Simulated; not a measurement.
# Li3LaBi2, LDA: a self-consistent calculation at fixed positions

Program: an electronic-structure code (development build), plane waves with its own PAW datasets. The cell is a slab in vacuum. It was generated, and needn't be a real material.

## Input

Lengths are in Å, energies in eV and positions fractional. Keys for the starting density, mixing and convergence are left out.

```yaml
crystal:
  lattice:
    - [4.752889, 0.0, 0.0]
    - [0.142742, -7.494403, 0.0]
    - [0.0, 0.0, 19.76466618]
  atoms:
    - { symbol: Li, position: [0.252671, 0.642578, 0.43882245] }
    - { symbol: Li, position: [0.247751, 0.35051, 0.56911518] }
    - { symbol: Li, position: [0.780709, 0.487919, 0.50221634] }
    - { symbol: La, position: [0.725391, 0.973374, 0.49448917] }
    - { symbol: Bi, position: [0.258839, 0.259837, 0.43006039] }
    - { symbol: Bi, position: [0.231003, 0.715719, 0.56993961] }
kpoints:
  mp_grid: { grid: [4, 3, 1], shift: [0.0, 0.5, 0.0] }
magnetization:
  spin_polarized: false
scf:
  occupations: { method: fermi_dirac, width: 0.0212 }
  lower_state_search: "off"
hamiltonian:
  pseudopotentials: { kind: paw }
  xc: lda
efield:
  axis: 3
  dipole_correction: true
basis:
  ecutwfc: 420
```

## Result

- Free energy: -30852.8493 eV per cell, -5142.1415 eV per atom (its zero depends on the PAW datasets)
- Energy extrapolated to zero smearing: -30852.8474 eV per cell
- Valence electrons: 50
- k-points at the start of the run: 7
- Spin: not polarised

Electrons near each atom are the smooth valence density's integral over a sphere (radii in Å: Li 1.40, La 1.40, Bi 1.40). The spheres may overlap, only waves up to 11 Å⁻¹ are summed, and the values aren't ionic charges.

| Atom | Electrons |
|---|---|
| Li 1 | 2.60 |
| Li 2 | 2.54 |
| Li 3 | 2.49 |
| La 4 | 8.11 |
| Bi 5 | 12.90 |
| Bi 6 | 12.95 |

Long-wave Fourier components of the smooth valence density, as its integral over the cell times exp(-iG·r), in electrons:

| h k l | d, Å | Re | Im |
|---|---|---|---|
| 0 0 1 | 19.765 | -45.7 | -0.20 |
| 0 0 2 | 9.882 | 34.3 | 0.41 |
| 0 1 0 | 7.494 | -0.74 | 0.94 |
| 0 1 1 | 7.008 | -9.49 | -2.21 |
| 0 1 -1 | 7.008 | 9.93 | 0.24 |
| 0 0 3 | 6.588 | -19.5 | -0.63 |
| 0 1 2 | 5.971 | 17.8 | 3.22 |
| 0 1 -2 | 5.971 | -15.4 | -1.06 |
| 0 1 3 | 4.948 | -21.9 | -3.74 |
| 0 1 -3 | 4.948 | 16.1 | 1.37 |
| 0 0 4 | 4.941 | 5.27 | 0.87 |
| 1 0 0 | 4.752 | 0.12 | -18.4 |
| 1 0 1 | 4.620 | 0.21 | 16.6 |
| 1 0 -1 | 4.620 | -0.32 | 14.8 |

This state isn't known to be the ground state.
